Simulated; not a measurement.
# In2Se4Bi2, a composed functional: a self-consistent calculation at fixed positions

Program: an electronic-structure code (development build), plane waves with its own PAW datasets. The cell is a known structure type with other elements put in, at an estimated volume. It was generated, and needn't be a real material.

## Input

Lengths are in Å, energies in eV and positions fractional. Keys for the starting density, mixing and convergence are left out.

```yaml
crystal:
  lattice:
    - [-4.11543, 4.11543, 3.487194]
    - [4.11543, -4.11543, 3.487194]
    - [4.11543, 4.11543, -3.487194]
  atoms:
    - { symbol: In, position: [0.75, 0.25, 0.5] }
    - { symbol: In, position: [0.25, 0.75, 0.5] }
    - { symbol: Se, position: [0.674, 0.174, 0.848] }
    - { symbol: Se, position: [0.174, 0.326, 0.5] }
    - { symbol: Se, position: [0.326, 0.826, 0.152] }
    - { symbol: Se, position: [0.826, 0.674, 0.5] }
    - { symbol: Bi, position: [0.25, 0.25, 0.0] }
    - { symbol: Bi, position: [0.75, 0.75, 0.0] }
kpoints:
  mp_grid: { grid: [4, 4, 3], shift: [0.0, 0.0, 0.0] }
magnetization:
  spin_polarized: false
scf:
  occupations: { method: fermi_dirac, width: 0.0106 }
  lower_state_search: "off"
hamiltonian:
  pseudopotentials: { kind: paw }
  xc: { exchange: r2scan, correlation: pbesol }
basis:
  ecutwfc: 500
```

## Result

- Free energy: -58031.0338 eV per cell, -7253.8792 eV per atom (its zero depends on the PAW datasets)
- Energy extrapolated to zero smearing: -58031.0330 eV per cell
- Valence electrons: 120
- k-points at the start of the run: 17
- Spin: not polarised

Electrons near each atom are the smooth valence density's integral over a sphere (radii in Å: In 1.40, Se 1.40, Bi 1.40). The spheres may overlap, only waves up to 11 Å⁻¹ are summed, and the values aren't ionic charges.

| Atom | Electrons |
|---|---|
| In 1 | 11.38 |
| In 2 | 11.38 |
| Se 3 | 14.95 |
| Se 4 | 14.96 |
| Se 5 | 14.95 |
| Se 6 | 14.96 |
| Bi 7 | 12.56 |
| Bi 8 | 12.56 |

Long-wave Fourier components of the smooth valence density, as its integral over the cell times exp(-iG·r), in electrons:

| h k l | d, Å | Re | Im |
|---|---|---|---|
| 0 0 1 | 5.820 | -9.22 | 0.00 |
| 1 -1 0 | 5.820 | -9.24 | 0.00 |
| 1 -1 1 | 4.115 | 9.60 | 0.00 |
| 1 -1 -1 | 4.115 | 9.60 | 0.00 |
| 1 1 -1 | 3.487 | 13.0 | 0.00 |
| 0 1 1 | 3.255 | 33.3 | 0.00 |
| 0 1 -2 | 3.255 | -33.3 | 0.00 |
| 1 0 1 | 3.255 | -33.3 | 0.00 |
| 1 0 -2 | 3.255 | 33.3 | 0.00 |
| 1 -2 0 | 3.255 | -33.3 | 0.00 |
| 1 -2 1 | 3.255 | 33.3 | 0.00 |
| 2 -1 0 | 3.255 | 33.3 | 0.00 |
| 2 -1 -1 | 3.255 | -33.3 | 0.00 |
| 0 2 -1 | 2.991 | -9.67 | 0.00 |

This state isn't known to be the ground state.
